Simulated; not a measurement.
# IN3O6Rb, PBE with spin-orbit coupling: a self-consistent calculation at fixed positions

Program: an electronic-structure code (development build), plane waves with its own PAW datasets. The cell is a known structure type with other elements put in, then strained and with its atoms displaced. It was generated, and needn't be a real material.

## Input

Lengths are in Å, energies in eV and positions fractional. Keys for the starting density, mixing and convergence are left out.

```yaml
crystal:
  lattice:
    - [3.913856, 2.189723, 3.272314]
    - [-4.020183, 2.382653, 3.266043]
    - [0.113919, -4.707826, 3.36607]
  atoms:
    - { symbol: I, position: [0.026801, 0.976022, 0.01477] }
    - { symbol: "N", position: [0.04173, 0.083033, 0.483059] }
    - { symbol: "N", position: [0.451283, 0.036432, 0.065346] }
    - { symbol: "N", position: [0.052097, 0.475341, 0.012556] }
    - { symbol: O, position: [0.848877, 0.062472, 0.599389] }
    - { symbol: O, position: [0.585334, 0.827103, 0.04992] }
    - { symbol: O, position: [0.066295, 0.577921, 0.83233] }
    - { symbol: O, position: [0.246665, 0.068988, 0.574212] }
    - { symbol: O, position: [0.573087, 0.24495, 0.072123] }
    - { symbol: O, position: [0.097719, 0.58253, 0.224267] }
    - { symbol: Rb, position: [0.551012, 0.521369, 0.533815] }
kpoints:
  mp_grid: { grid: [3, 3, 3], shift: [0.0, 0.0, 0.0] }
magnetization:
  noncollinear: true
  spin_orbit: true
scf:
  occupations: { method: gaussian, width: 0.1969 }
hamiltonian:
  pseudopotentials: { kind: paw_fr }
  xc: pbe
basis:
  ecutwfc: 420
```

## Result

- Free energy: -15327.0788 eV per cell, -1393.3708 eV per atom (its zero depends on the PAW datasets)
- Energy extrapolated to zero smearing: -15327.0362 eV per cell
- Valence electrons: 77
- k-points at the start of the run: 14
- Spin: spinor wavefunctions, with every site's spin moment under 0.01 μB

Electrons near each atom are the smooth valence density's integral over a sphere (radii in Å: I 1.40, N 1.02, O 0.95, Rb 1.40). The spheres may overlap, only waves up to 11 Å⁻¹ are summed, and the values aren't ionic charges.

| Atom | Electrons |
|---|---|
| I 1 | 14.89 |
| N 2 | 5.90 |
| N 3 | 5.21 |
| N 4 | 5.75 |
| O 5 | 5.90 |
| O 6 | 5.63 |
| O 7 | 6.00 |
| O 8 | 5.86 |
| O 9 | 5.66 |
| O 10 | 5.65 |
| Rb 11 | 7.43 |

Long-wave Fourier components of the smooth valence density, as its integral over the cell times exp(-iG·r), in electrons:

| h k l | d, Å | Re | Im |
|---|---|---|---|
| 0 0 1 | 5.784 | 15.9 | -1.63 |
| 0 1 0 | 5.700 | 14.2 | -0.59 |
| 1 0 0 | 5.548 | 14.7 | -5.20 |
| 0 1 -1 | 4.103 | 4.67 | 5.70 |
| 1 0 1 | 4.078 | 5.61 | 2.51 |
| 0 1 1 | 4.018 | 6.61 | 6.91 |
| 1 1 0 | 3.988 | 7.33 | 3.35 |
| 1 -1 0 | 3.964 | 5.41 | -2.92 |
| 1 0 -1 | 3.934 | 6.81 | -4.29 |
| 1 -1 1 | 3.333 | -11.2 | 1.25 |
| 1 1 1 | 3.300 | -4.42 | 12.4 |
| 1 1 -1 | 3.266 | -9.55 | 7.45 |
| 1 -1 -1 | 3.210 | -9.07 | -6.44 |
| 0 0 2 | 2.892 | 24.6 | -16.3 |

This state isn't known to be the ground state.
